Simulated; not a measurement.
# Br3NLi6, a composed functional: a self-consistent calculation at fixed positions

Program: an electronic-structure code (development build), plane waves with its own PAW datasets. The cell is a known structure type with other elements put in, then strained and with its atoms displaced. It was generated, and needn't be a real material.

## Input

Lengths are in Å, energies in eV and positions fractional. Keys for the starting density, mixing and convergence are left out.

```yaml
crystal:
  lattice:
    - [0.065548, 4.360505, 4.400173]
    - [4.367206, -0.0222, 4.487921]
    - [4.38078, 4.461827, -0.035774]
  atoms:
    - { symbol: Br, position: [0.000177, 0.985252, 0.016663] }
    - { symbol: Br, position: [0.754701, 0.739703, 0.743046] }
    - { symbol: Br, position: [0.265611, 0.250496, 0.239521] }
    - { symbol: "N", position: [0.496442, 0.502623, 0.501867] }
    - { symbol: Li, position: [0.668177, 0.30568, 0.696987] }
    - { symbol: Li, position: [0.682223, 0.316211, 0.310851] }
    - { symbol: Li, position: [0.318271, 0.674602, 0.321332] }
    - { symbol: Li, position: [0.319945, 0.68649, 0.674589] }
    - { symbol: Li, position: [0.682138, 0.653977, 0.325472] }
    - { symbol: Li, position: [0.315337, 0.3017, 0.695416] }
kpoints:
  mp_grid: { grid: [4, 4, 4], shift: [0.0, 0.0, 0.0] }
magnetization:
  spin_polarized: false
scf:
  occupations: { method: methfessel_paxton, width: 0.025 }
  lower_state_search: "off"
hamiltonian:
  pseudopotentials: { kind: paw }
  xc: { exchange: slater, correlation: none }
basis:
  ecutwfc: 420
```

## Result

- Free energy: -9371.3496 eV per cell, -937.1350 eV per atom (its zero depends on the PAW datasets)
- Energy extrapolated to zero smearing: -9371.3496 eV per cell
- Valence electrons: 44
- k-points at the start of the run: 36
- Spin: not polarised

Electrons near each atom are the smooth valence density's integral over a sphere (radii in Å: Br 1.40, N 1.02, Li 1.40). The spheres may overlap, only waves up to 11 Å⁻¹ are summed, and the values aren't ionic charges.

| Atom | Electrons |
|---|---|
| Br 1 | 6.03 |
| Br 2 | 5.98 |
| Br 3 | 5.98 |
| N 4 | 5.30 |
| Li 5 | 3.79 |
| Li 6 | 3.79 |
| Li 7 | 3.98 |
| Li 8 | 4.12 |
| Li 9 | 4.32 |
| Li 10 | 3.51 |

Long-wave Fourier components of the smooth valence density, as its integral over the cell times exp(-iG·r), in electrons:

| h k l | d, Å | Re | Im |
|---|---|---|---|
| 0 0 1 | 5.146 | -5.16 | -0.36 |
| 0 1 0 | 5.124 | -5.86 | 0.18 |
| 1 1 1 | 5.093 | -5.07 | -0.35 |
| 1 0 0 | 4.992 | -6.02 | -0.19 |
| 1 1 0 | 4.460 | 6.08 | 0.75 |
| 1 0 1 | 4.420 | 5.97 | -0.40 |
| 0 1 1 | 4.340 | 5.94 | -0.76 |
| 0 1 -1 | 3.185 | 12.3 | -0.56 |
| 1 2 1 | 3.130 | 12.1 | 0.33 |
| 1 1 2 | 3.126 | 11.9 | -0.07 |
| 2 1 1 | 3.097 | 12.1 | -0.57 |
| 1 0 -1 | 3.092 | 11.6 | 0.03 |
| 1 -1 0 | 3.069 | 11.6 | -1.12 |
| 1 2 0 | 2.706 | 0.02 | 1.24 |

This state isn't known to be the ground state.
